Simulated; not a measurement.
# La3Pt15, PBE: a self-consistent calculation at fixed positions

Program: an electronic-structure code (development build), plane waves with its own PAW datasets. The cell is a slab in vacuum. It was generated, and needn't be a real material.

## Input

Lengths are in Å, energies in eV and positions fractional. Keys for the starting density, mixing and convergence are left out.

```yaml
crystal:
  lattice:
    - [5.408516, 0.0, 0.0]
    - [2.747941, 4.741574, 0.0]
    - [0.0, 0.0, 28.00159505]
  atoms:
    - { symbol: La, position: [0.978837, 0.996109, 0.38827736] }
    - { symbol: La, position: [0.961, 0.976228, 0.54006129] }
    - { symbol: La, position: [0.946774, 0.975586, 0.69218975] }
    - { symbol: Pt, position: [0.295492, 0.343332, 0.38590321] }
    - { symbol: Pt, position: [0.284092, 0.30727, 0.54730367] }
    - { symbol: Pt, position: [0.273366, 0.291373, 0.69644586] }
    - { symbol: Pt, position: [0.634748, 0.668474, 0.38209633] }
    - { symbol: Pt, position: [0.665134, 0.620296, 0.53757259] }
    - { symbol: Pt, position: [0.58515, 0.661098, 0.69551428] }
    - { symbol: Pt, position: [0.511448, 0.458929, 0.30468618] }
    - { symbol: Pt, position: [0.471183, 0.474045, 0.46423152] }
    - { symbol: Pt, position: [0.438005, 0.478792, 0.61441716] }
    - { symbol: Pt, position: [0.510129, 0.000288, 0.30366331] }
    - { symbol: Pt, position: [0.485115, 0.979678, 0.46350845] }
    - { symbol: Pt, position: [0.440078, 0.984856, 0.61917084] }
    - { symbol: Pt, position: [0.954936, 0.4975, 0.30355414] }
    - { symbol: Pt, position: [0.960729, 0.47662, 0.45494878] }
    - { symbol: Pt, position: [0.92361, 0.477264, 0.61659623] }
kpoints:
  mp_grid: { grid: [4, 4, 1], shift: [0.5, 0.5, 0.0] }
magnetization:
  spin_polarized: false
scf:
  occupations: { method: fermi_dirac, width: 0.0686 }
  lower_state_search: "off"
hamiltonian:
  pseudopotentials: { kind: paw }
  xc: pbe
efield:
  axis: 3
  dipole_correction: true
basis:
  ecutwfc: 420
```

## Result

- Free energy: -206601.8699 eV per cell, -11477.8817 eV per atom (its zero depends on the PAW datasets)
- Energy extrapolated to zero smearing: -206601.7510 eV per cell
- Valence electrons: 303
- k-points at the start of the run: 8
- Spin: not polarised

Electrons near each atom are the smooth valence density's integral over a sphere (radii in Å: La 1.40, Pt 1.40). The spheres may overlap, only waves up to 11 Å⁻¹ are summed, and the values aren't ionic charges.

| Atom | Electrons |
|---|---|
| La 1 | 8.17 |
| La 2 | 8.18 |
| La 3 | 8.17 |
| Pt 4 | 17.10 |
| Pt 5 | 17.23 |
| Pt 6 | 16.91 |
| Pt 7 | 17.11 |
| Pt 8 | 17.16 |
| Pt 9 | 16.93 |
| Pt 10 | 16.96 |
| Pt 11 | 17.09 |
| Pt 12 | 17.17 |
| Pt 13 | 16.91 |
| Pt 14 | 17.06 |
| Pt 15 | 17.17 |
| Pt 16 | 16.93 |
| Pt 17 | 17.19 |
| Pt 18 | 17.20 |

Long-wave Fourier components of the smooth valence density, as its integral over the cell times exp(-iG·r), in electrons:

| h k l | d, Å | Re | Im |
|---|---|---|---|
| 0 0 1 | 28.002 | -205 | -2.58 |
| 0 0 2 | 14.001 | 20.7 | -1.22 |
| 0 0 3 | 9.334 | 67.2 | 6.37 |
| 0 0 4 | 7.000 | -22.2 | -2.24 |
| 0 0 5 | 5.600 | -34.9 | -11.6 |
| 0 1 0 | 4.742 | -64.3 | -11.8 |
| 1 1 0 | 4.717 | -63.3 | -23.0 |
| 1 0 0 | 4.679 | -62.3 | -5.47 |
| 0 1 1 | 4.675 | 45.2 | 14.5 |
| 0 1 -1 | 4.675 | 45.0 | 1.29 |
| 0 0 6 | 4.667 | 14.0 | 22.0 |
| 1 1 1 | 4.651 | 50.4 | 20.1 |
| 1 1 -1 | 4.651 | 34.5 | 11.6 |
| 1 0 1 | 4.615 | 53.4 | 7.64 |

This state isn't known to be the ground state.
